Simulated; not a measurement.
# K2BiAu, a composed functional: a self-consistent calculation at fixed positions

Program: an electronic-structure code (development build), plane waves with its own PAW datasets. The cell is a known structure type with other elements put in, then strained and with its atoms displaced. It was generated, and needn't be a real material.

## Input

Lengths are in Å, energies in eV and positions fractional. Keys for the starting density, mixing and convergence are left out.

```yaml
crystal:
  lattice:
    - [-0.099471, 3.931894, 4.036787]
    - [3.995344, -0.004956, 3.942273]
    - [3.995834, 3.837869, -0.005446]
  atoms:
    - { symbol: K, position: [0.259754, 0.243398, 0.251849] }
    - { symbol: K, position: [0.502245, 0.510927, 0.506186] }
    - { symbol: Bi, position: [0.007201, 0.025597, 0.960721] }
    - { symbol: Au, position: [0.739807, 0.769103, 0.763261] }
kpoints:
  mp_grid: { grid: [4, 4, 4], shift: [0.5, 0.0, 0.5] }
magnetization:
  spin_polarized: false
scf:
  occupations: { method: fermi_dirac, width: 0.0401 }
  lower_state_search: "off"
hamiltonian:
  pseudopotentials: { kind: paw }
  xc: { exchange: slater, correlation: vwn5 }
basis:
  ecutwfc: 420
```

## Result

- Free energy: -27946.2383 eV per cell, -6986.5596 eV per atom (its zero depends on the PAW datasets)
- Energy extrapolated to zero smearing: -27946.2381 eV per cell
- Valence electrons: 52
- k-points at the start of the run: 32
- Spin: not polarised

Electrons near each atom are the smooth valence density's integral over a sphere (radii in Å: K 1.40, Bi 1.40, Au 1.40). The spheres may overlap, only waves up to 11 Å⁻¹ are summed, and the values aren't ionic charges.

| Atom | Electrons |
|---|---|
| K 1 | 7.87 |
| K 2 | 7.85 |
| Bi 3 | 12.82 |
| Au 4 | 17.66 |

Long-wave Fourier components of the smooth valence density, as the integral over the cell of the density times exp(-iG·r), in electrons:

| h k l | d, Å | Re | Im |
|---|---|---|---|
| 1 0 0 | 4.699 | 3.16 | 8.37 |
| 0 1 0 | 4.553 | 6.47 | 7.28 |
| 0 0 1 | 4.551 | 5.31 | 11.6 |
| 1 1 1 | 4.547 | 2.60 | -7.30 |
| 0 1 1 | 4.043 | -3.94 | 2.96 |
| 1 1 0 | 3.991 | -4.38 | -1.68 |
| 1 0 1 | 3.886 | -4.34 | 2.39 |
| 1 0 -1 | 2.876 | 27.9 | -0.60 |
| 1 -1 0 | 2.837 | 27.7 | 2.66 |
| 2 1 1 | 2.815 | 27.7 | -1.95 |
| 1 2 1 | 2.806 | 27.2 | -4.54 |
| 1 1 2 | 2.768 | 26.6 | -1.33 |
| 0 1 -1 | 2.754 | 26.5 | -3.08 |
| 1 -1 -1 | 2.465 | 4.90 | -6.27 |

This state isn't known to be the ground state.
